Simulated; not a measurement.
# Li2SnIn, r2SCAN: a self-consistent calculation at fixed positions

Program: an electronic-structure code (development build), plane waves with its own PAW datasets. The cell is a known structure type with other elements put in, then strained and with its atoms displaced. It was generated, and needn't be a real material.

## Input

Lengths are in Å, energies in eV and positions fractional. Keys for the starting density, mixing and convergence are left out.

```yaml
crystal:
  lattice:
    - [-0.143303, 3.394894, 3.343259]
    - [3.329402, -0.082841, 3.282797]
    - [3.332923, 3.337953, -0.086362]
  atoms:
    - { symbol: Li, position: [0.534383, 0.543137, 0.461776] }
    - { symbol: Sn, position: [0.985974, 0.034016, 0.015654] }
    - { symbol: In, position: [0.782361, 0.730008, 0.767402] }
    - { symbol: Li, position: [0.266779, 0.285831, 0.243551] }
kpoints:
  mp_grid: { grid: [5, 5, 5], shift: [0.0, 0.0, 0.0] }
magnetization:
  spin_polarized: false
scf:
  occupations: { method: cold, width: 0.0275 }
  lower_state_search: "off"
hamiltonian:
  pseudopotentials: { kind: paw }
  xc: r2scan
basis:
  ecutwfc: 500
```

## Result

- Free energy: -12061.3858 eV per cell, -3015.3464 eV per atom (its zero depends on the PAW datasets)
- Energy extrapolated to zero smearing: -12061.3857 eV per cell
- Valence electrons: 33
- k-points at the start of the run: 63
- Spin: not polarised

Electrons near each atom are the smooth valence density's integral over a sphere (radii in Å: Li 1.40, Sn 1.40, In 1.40). The spheres may overlap, only waves up to 11 Å⁻¹ are summed, and the values aren't ionic charges.

| Atom | Electrons |
|---|---|
| Li 1 | 2.62 |
| Sn 2 | 12.36 |
| In 3 | 11.58 |
| Li 4 | 2.63 |

Long-wave Fourier components of the smooth valence density, as its integral over the cell times exp(-iG·r), in electrons:

| h k l | d, Å | Re | Im |
|---|---|---|---|
| 1 0 0 | 4.012 | 9.64 | 8.40 |
| 0 0 1 | 3.925 | 8.98 | 5.57 |
| 0 1 0 | 3.917 | 6.06 | 5.55 |
| 1 1 1 | 3.792 | 6.48 | -8.62 |
| 1 0 1 | 3.406 | 1.06 | 2.66 |
| 0 1 1 | 3.398 | 0.26 | -2.62 |
| 1 1 0 | 3.354 | 0.48 | -0.79 |
| 1 -1 0 | 2.457 | 15.5 | 0.28 |
| 1 0 -1 | 2.441 | 15.6 | -0.31 |
| 0 1 -1 | 2.400 | 15.3 | -0.58 |
| 2 1 1 | 2.379 | 14.7 | -4.46 |
| 1 1 2 | 2.357 | 14.7 | -4.12 |
| 1 2 1 | 2.337 | 14.2 | -4.59 |
| 1 -1 -1 | 2.095 | 2.36 | -0.98 |

This state isn't known to be the ground state.
